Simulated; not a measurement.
# SrFeO2, PBE: a self-consistent calculation at fixed positions

Program: an electronic-structure code (development build), plane waves with its own PAW datasets. The cell is strained, with displaced atoms. It was generated, and needn't be a real material.

## Input

Lengths are in Å, energies in eV and positions fractional. Keys for the starting density, mixing and convergence are left out.

```yaml
crystal:
  lattice:
    - [3.877002, -0.059425, -0.079293]
    - [-0.059425, 3.916845, -0.015965]
    - [-0.069036, -0.0139, 3.531345]
  atoms:
    - { symbol: Sr, position: [0.547601, 0.510771, 0.515498] }
    - { symbol: Fe, position: [0.004658, 0.994417, 0.015056] }
    - { symbol: O, position: [0.514244, 0.067237, 0.013134] }
    - { symbol: O, position: [0.968155, 0.516556, 0.005233] }
kpoints:
  mp_grid: { grid: [5, 5, 5], shift: [0.0, 0.0, 0.0] }
magnetization:
  spin_polarized: false
scf:
  occupations: { method: fermi_dirac }
  lower_state_search: "off"
hamiltonian:
  pseudopotentials: { kind: paw }
  xc: pbe
basis:
  ecutwfc: 420
```

## Result

- Free energy: -9161.1057 eV per cell, -2290.2764 eV per atom (its zero depends on the PAW datasets)
- Energy extrapolated to zero smearing: -9161.0159 eV per cell
- Valence electrons: 38
- k-points at the start of the run: 63
- Spin: not polarised

Electrons near each atom are the smooth valence density's integral over a sphere (radii in Å: Sr 1.40, Fe 1.40, O 0.95). The spheres may overlap, only waves up to 11 Å⁻¹ are summed, and the values aren't ionic charges.

| Atom | Electrons |
|---|---|
| Sr 1 | 8.22 |
| Fe 2 | 16.14 |
| O 3 | 5.66 |
| O 4 | 5.69 |

Long-wave Fourier components of the smooth valence density, as its integral over the cell times exp(-iG·r), in electrons:

| h k l | d, Å | Re | Im |
|---|---|---|---|
| 0 1 0 | 3.915 | 6.36 | -0.69 |
| 1 0 0 | 3.873 | 6.95 | 2.89 |
| 0 0 1 | 3.529 | 16.5 | -1.18 |
| 1 -1 0 | 2.797 | 7.02 | -4.41 |
| 1 1 0 | 2.712 | 6.80 | 0.26 |
| 1 0 -1 | 2.663 | 14.3 | 0.87 |
| 0 1 -1 | 2.633 | 14.0 | 0.41 |
| 0 1 1 | 2.610 | 13.7 | -2.64 |
| 1 0 1 | 2.558 | 13.6 | -1.36 |
| 1 -1 -1 | 2.216 | -0.07 | -1.89 |
| 1 1 -1 | 2.187 | -0.10 | 2.66 |
| 1 -1 1 | 2.168 | -0.18 | -2.30 |
| 1 1 1 | 2.116 | 0.53 | 2.02 |
| 0 2 0 | 1.958 | 15.2 | -2.48 |

This state isn't known to be the ground state.
